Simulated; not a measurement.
# Mn2Sr2Bi4Fe, PBE: a self-consistent calculation at fixed positions

Program: an electronic-structure code (development build), plane waves with its own PAW datasets. The cell is a crystal's, with a point defect. It was generated, and needn't be a real material.

## Input

Lengths are in Å, energies in eV and positions fractional. Keys for the starting density, mixing and convergence are left out.

```yaml
crystal:
  lattice:
    - [0.033527, 4.751911, 0.102696]
    - [4.560187, 0.033527, 0.039916]
    - [2.196064, 2.1334, -11.225607]
  atoms:
    - { symbol: Mn, position: [0.702311, 0.268669, 0.491996] }
    - { symbol: Mn, position: [0.238303, 0.759396, 0.50418] }
    - { symbol: Sr, position: [0.091085, 0.138279, 0.77429] }
    - { symbol: Sr, position: [0.889473, 0.86636, 0.235876] }
    - { symbol: Bi, position: [0.351316, 0.337333, 0.35047] }
    - { symbol: Bi, position: [0.673639, 0.729819, 0.65906] }
    - { symbol: Bi, position: [0.484146, 0.014882, 0.994707] }
    - { symbol: Bi, position: [0.973106, 0.531371, 0.015028] }
    - { symbol: Fe, position: [0.51685, 0.502129, 0.020048] }
kpoints:
  mp_grid: { grid: [4, 4, 2], shift: [0.5, 0.0, 0.0] }
magnetization:
  spin_polarized: false
scf:
  occupations: { method: fermi_dirac }
  lower_state_search: "off"
hamiltonian:
  pseudopotentials: { kind: paw }
  xc: pbe
basis:
  ecutwfc: 420
```

## Result

- Free energy: -68947.7051 eV per cell, -7660.8561 eV per atom (its zero depends on the PAW datasets)
- Energy extrapolated to zero smearing: -68947.4368 eV per cell
- Valence electrons: 126
- k-points at the start of the run: 16
- Spin: not polarised

Electrons near each atom are the smooth valence density's integral over a sphere (radii in Å: Mn 1.40, Sr 1.40, Bi 1.40, Fe 1.40). The spheres may overlap, only waves up to 11 Å⁻¹ are summed, and the values aren't ionic charges.

| Atom | Electrons |
|---|---|
| Mn 1 | 14.14 |
| Mn 2 | 14.02 |
| Sr 3 | 8.02 |
| Sr 4 | 8.03 |
| Bi 5 | 12.97 |
| Bi 6 | 12.89 |
| Bi 7 | 13.21 |
| Bi 8 | 13.24 |
| Fe 9 | 16.57 |

Long-wave Fourier components of the smooth valence density, as its integral over the cell times exp(-iG·r), in electrons:

| h k l | d, Å | Re | Im |
|---|---|---|---|
| 0 0 1 | 11.287 | 0.85 | -2.77 |
| 0 0 2 | 5.644 | 41.4 | -3.00 |
| 1 0 0 | 4.688 | -17.7 | 3.34 |
| 1 0 1 | 4.605 | -9.27 | 4.50 |
| 0 1 0 | 4.484 | -12.7 | 2.77 |
| 0 1 1 | 4.454 | -15.0 | 6.99 |
| 1 0 -1 | 4.098 | 2.81 | 0.53 |
| 1 0 2 | 3.937 | -4.67 | -0.93 |
| 0 1 -1 | 3.929 | -0.38 | -5.51 |
| 0 1 2 | 3.870 | 3.07 | 1.89 |
| 0 0 3 | 3.763 | 22.6 | -8.66 |
| 1 0 -2 | 3.347 | -33.5 | -0.08 |
| 1 1 1 | 3.312 | -0.41 | -10.0 |
| 1 -1 0 | 3.266 | 1.32 | -8.80 |

This state isn't known to be the ground state.
